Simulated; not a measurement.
# Ge2O8Cd2Li4, r2SCAN: a self-consistent calculation at fixed positions

Program: an electronic-structure code (development build), plane waves with its own PAW datasets. The cell is a known structure type with other elements put in, at an estimated volume, with no exact symmetry. It was generated, and needn't be a real material.

## Input

Lengths are in Å, energies in eV and positions fractional. Keys for the starting density, mixing and convergence are left out.

```yaml
crystal:
  lattice:
    - [6.60653944, -0.04586326, 0.08701102]
    - [-0.03778141, 5.31600861, -0.00985759]
    - [0.0672244, -0.00924489, 5.0158138]
  atoms:
    - { symbol: Ge, position: [0.506437, 0.211802, 0.003386] }
    - { symbol: Ge, position: [0.017527, 0.803359, 0.528575] }
    - { symbol: O, position: [0.49603, 0.22295, 0.361726] }
    - { symbol: O, position: [0.01014, 0.79813, 0.8781] }
    - { symbol: O, position: [0.319677, 0.334612, 0.897589] }
    - { symbol: O, position: [0.222248, 0.677955, 0.392924] }
    - { symbol: O, position: [0.705177, 0.303672, 0.892001] }
    - { symbol: O, position: [0.792023, 0.669147, 0.36358] }
    - { symbol: Cd, position: [0.029677, 0.165613, 0.015273] }
    - { symbol: Cd, position: [0.521426, 0.835908, 0.510424] }
    - { symbol: Li, position: [0.259271, 0.366495, 0.519102] }
    - { symbol: Li, position: [0.217172, 0.671024, 0.03315] }
    - { symbol: Li, position: [0.714649, 0.325251, 0.485063] }
    - { symbol: Li, position: [0.77541, 0.681443, 0.052379] }
    - { symbol: O, position: [0.983365, 0.175096, 0.438475] }
    - { symbol: O, position: [0.507509, 0.837926, 0.902932] }
kpoints:
  mp_grid: { grid: [3, 4, 4], shift: [0.0, 0.0, 0.5] }
magnetization:
  spin_polarized: false
scf:
  occupations: { method: fermi_dirac }
  lower_state_search: "off"
hamiltonian:
  pseudopotentials: { kind: paw }
  xc: r2scan
basis:
  ecutwfc: 500
```

## Result

- Free energy: -30515.8194 eV per cell, -1907.2387 eV per atom (its zero depends on the PAW datasets)
- Energy extrapolated to zero smearing: -30515.8194 eV per cell
- Valence electrons: 128
- k-points at the start of the run: 24
- Spin: not polarised

Electrons near each atom are the smooth valence density's integral over a sphere (radii in Å: Ge 1.40, O 0.95, Cd 1.40, Li 1.40). The spheres may overlap, only waves up to 11 Å⁻¹ are summed, and the values aren't ionic charges.

| Atom | Electrons |
|---|---|
| Ge 1 | 16.63 |
| Ge 2 | 14.65 |
| O 3 | 5.82 |
| O 4 | 5.85 |
| O 5 | 6.05 |
| O 6 | 5.91 |
| O 7 | 6.05 |
| O 8 | 5.79 |
| Cd 9 | 18.87 |
| Cd 10 | 19.04 |
| Li 11 | 3.99 |
| Li 12 | 4.27 |
| Li 13 | 4.35 |
| Li 14 | 4.74 |
| O 15 | 5.64 |
| O 16 | 5.70 |

Long-wave Fourier components of the smooth valence density, as the integral over the cell of the density times exp(-iG·r), in electrons:

| h k l | d, Å | Re | Im |
|---|---|---|---|
| 1 0 0 | 6.604 | -1.72 | -1.18 |
| 0 1 0 | 5.316 | 17.7 | -0.67 |
| 0 0 1 | 5.014 | 0.61 | -0.02 |
| 1 -1 0 | 4.170 | 2.77 | -0.91 |
| 1 1 0 | 4.113 | 0.32 | 2.36 |
| 1 0 1 | 4.046 | 5.24 | -4.76 |
| 1 0 -1 | 3.944 | 3.19 | -1.24 |
| 0 1 -1 | 3.654 | 2.65 | -40.2 |
| 0 1 1 | 3.641 | -2.54 | -35.3 |
| 2 0 0 | 3.302 | 42.3 | -10.6 |
| 1 -1 1 | 3.237 | 9.25 | -5.02 |
| 1 1 1 | 3.202 | 3.21 | 2.31 |
| 1 -1 -1 | 3.176 | 9.54 | -3.82 |
| 1 1 -1 | 3.159 | 7.31 | -0.94 |

This state isn't known to be the ground state.
